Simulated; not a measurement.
# SiOAlCH7, PBE: a self-consistent calculation at fixed positions

Program: an electronic-structure code (development build), plane waves with its own PAW datasets. The system is an isolated atom, molecule or cluster in a periodic box.

## Input

Lengths are in Å, energies in eV and positions fractional. Keys for the starting density, mixing and convergence are left out.

```yaml
crystal:
  lattice:
    - [14.942725, 0.0, 0.0]
    - [0.0, 12.514765, 0.0]
    - [0.0, 0.0, 12.2955]
  atoms:
    - { symbol: Si, position: [0.618722855, 0.437088223, 0.542338678] }
    - { symbol: O, position: [0.552299593, 0.54361166, 0.483012241] }
    - { symbol: Al, position: [0.449796026, 0.484748232, 0.437920865] }
    - { symbol: C, position: [0.344900436, 0.578634926, 0.404804471] }
    - { symbol: H, position: [0.576838645, 0.402992636, 0.643043907] }
    - { symbol: H, position: [0.706281587, 0.472109062, 0.562595848] }
    - { symbol: H, position: [0.622048407, 0.350702035, 0.467345072] }
    - { symbol: H, position: [0.440324222, 0.364200011, 0.420836904] }
    - { symbol: H, position: [0.318914986, 0.608430735, 0.476676549] }
    - { symbol: H, position: [0.368845112, 0.649297965, 0.356956093] }
    - { symbol: H, position: [0.293718413, 0.535063169, 0.361810462] }
kpoints:
  mp_grid: { grid: [1, 1, 1], shift: [0.0, 0.0, 0.0] }
magnetization:
  spin_polarized: false
scf:
  occupations: { method: fermi_dirac }
  lower_state_search: "off"
hamiltonian:
  pseudopotentials: { kind: paw }
  xc: pbe
basis:
  ecutwfc: 420
```

## Result

- Free energy: -2103.5195 eV per cell, -191.2290 eV per atom (its zero depends on the PAW datasets)
- Energy extrapolated to zero smearing: -2103.5195 eV per cell
- Valence electrons: 24
- k-points at the start of the run: 1
- Spin: not polarised

Electrons near each atom are the smooth valence density's integral over a sphere (radii in Å: Si 1.40, O 0.95, Al 1.40, C 1.06, H 0.66). The spheres may overlap, only waves up to 11 Å⁻¹ are summed, and the values aren't ionic charges.

| Atom | Electrons |
|---|---|
| Si 1 | 4.38 |
| O 2 | 5.71 |
| Al 3 | 2.80 |
| C 4 | 4.49 |
| H 5 | 0.75 |
| H 6 | 0.78 |
| H 7 | 0.77 |
| H 8 | 0.71 |
| H 9 | 0.94 |
| H 10 | 0.83 |
| H 11 | 0.88 |

Long-wave Fourier components of the smooth valence density, as its integral over the cell times exp(-iG·r), in electrons:

| h k l | d, Å | Re | Im |
|---|---|---|---|
| 1 0 0 | 14.943 | -17.4 | -0.42 |
| 0 1 0 | 12.515 | -20.4 | 1.19 |
| 0 0 1 | 12.296 | -20.7 | -4.08 |
| 1 1 0 | 9.594 | 18.6 | -0.34 |
| 1 -1 0 | 9.594 | 11.0 | 0.43 |
| 1 0 1 | 9.495 | 10.6 | 2.14 |
| 1 0 -1 | 9.495 | 19.8 | -3.05 |
| 0 1 1 | 8.771 | 20.0 | 2.32 |
| 0 1 -1 | 8.771 | 15.5 | -4.20 |
| 1 1 1 | 7.564 | -13.5 | -1.95 |
| 1 1 -1 | 7.564 | -18.7 | 4.00 |
| 1 -1 1 | 7.564 | -4.93 | -0.90 |
| 1 -1 -1 | 7.564 | -15.2 | 1.43 |
| 2 0 0 | 7.471 | 4.27 | -1.48 |

This state isn't known to be the ground state.
